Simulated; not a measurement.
# Bi2O9SrTa2, PBE: a self-consistent calculation at fixed positions

Program: an electronic-structure code (development build), plane waves with its own PAW datasets. The cell is strained, with displaced atoms. It was generated, and needn't be a real material.

## Input

Lengths are in Å, energies in eV and positions fractional. Keys for the starting density, mixing and convergence are left out.

```yaml
crystal:
  lattice:
    - [-2.10300653, 2.07031483, 12.83198169]
    - [1.95775978, -1.99799622, 12.79799954]
    - [2.10404934, 1.99903902, -12.82068604]
  atoms:
    - { symbol: Bi, position: [0.1954514, 0.20560915, 0.99852528] }
    - { symbol: Bi, position: [0.80615836, 0.80300875, 0.0090624] }
    - { symbol: O, position: [0.50866316, 0.5015238, 0.01320995] }
    - { symbol: O, position: [0.34243165, 0.33652427, 0.98444905] }
    - { symbol: O, position: [0.64811475, 0.64715004, 0.99231095] }
    - { symbol: Sr, position: [0.99837261, 0.00541591, 0.00229156] }
    - { symbol: O, position: [0.75263134, 0.25089757, 0.50448673] }
    - { symbol: O, position: [0.2464105, 0.75881432, 0.50611511] }
    - { symbol: O, position: [0.56969167, 0.07226605, 0.49078432] }
    - { symbol: O, position: [0.07833578, 0.57125499, 0.49737827] }
    - { symbol: O, position: [0.4061823, 0.92312426, 0.48202875] }
    - { symbol: O, position: [0.92622529, 0.42655972, 0.50380127] }
    - { symbol: Ta, position: [0.40579948, 0.41574705, 0.994202] }
    - { symbol: Ta, position: [0.58161841, 0.59022819, 0.00105433] }
kpoints:
  mp_grid: { grid: [5, 5, 6], shift: [0.5, 0.5, 0.5] }
magnetization:
  spin_polarized: false
scf:
  occupations: { method: fermi_dirac }
  lower_state_search: "off"
hamiltonian:
  pseudopotentials: { kind: paw }
  xc: pbe
basis:
  ecutwfc: 420
```

## Result

- Free energy: -53317.3034 eV per cell, -3808.3788 eV per atom (its zero depends on the PAW datasets)
- Energy extrapolated to zero smearing: -53317.2851 eV per cell
- Valence electrons: 120
- k-points at the start of the run: 75
- Spin: not polarised

Electrons near each atom are the smooth valence density's integral over a sphere (radii in Å: Bi 1.40, O 0.95, Sr 1.40, Ta 1.40). The spheres may overlap, only waves up to 11 Å⁻¹ are summed, and the values aren't ionic charges.

| Atom | Electrons |
|---|---|
| Bi 1 | 12.46 |
| Bi 2 | 12.43 |
| O 3 | 5.67 |
| O 4 | 5.84 |
| O 5 | 5.84 |
| Sr 6 | 8.00 |
| O 7 | 5.58 |
| O 8 | 5.58 |
| O 9 | 5.73 |
| O 10 | 5.73 |
| O 11 | 5.73 |
| O 12 | 5.72 |
| Ta 13 | 12.14 |
| Ta 14 | 12.15 |

Long-wave Fourier components of the smooth valence density, as the integral over the cell of the density times exp(-iG·r), in electrons:

| h k l | d, Å | Re | Im |
|---|---|---|---|
| 1 1 -1 | 12.814 | 1.88 | 0.19 |
| 2 2 -2 | 6.407 | 4.91 | -0.21 |
| 3 3 -3 | 4.271 | -21.6 | -0.33 |
| 1 0 0 | 4.022 | -12.1 | -1.26 |
| 1 0 -1 | 4.019 | -13.7 | 0.03 |
| 0 1 -1 | 4.016 | -14.6 | 0.87 |
| 0 1 0 | 4.005 | -13.0 | -0.28 |
| 2 1 -2 | 3.684 | -3.74 | -0.62 |
| 2 1 -1 | 3.682 | -3.84 | 0.70 |
| 1 2 -2 | 3.666 | -3.71 | -0.49 |
| 1 2 -1 | 3.652 | -4.00 | 0.84 |
| 4 4 -4 | 3.204 | -12.1 | 0.72 |
| 3 2 -3 | 3.201 | 28.5 | 0.08 |
| 3 2 -2 | 3.196 | 28.9 | 1.06 |

This state isn't known to be the ground state.
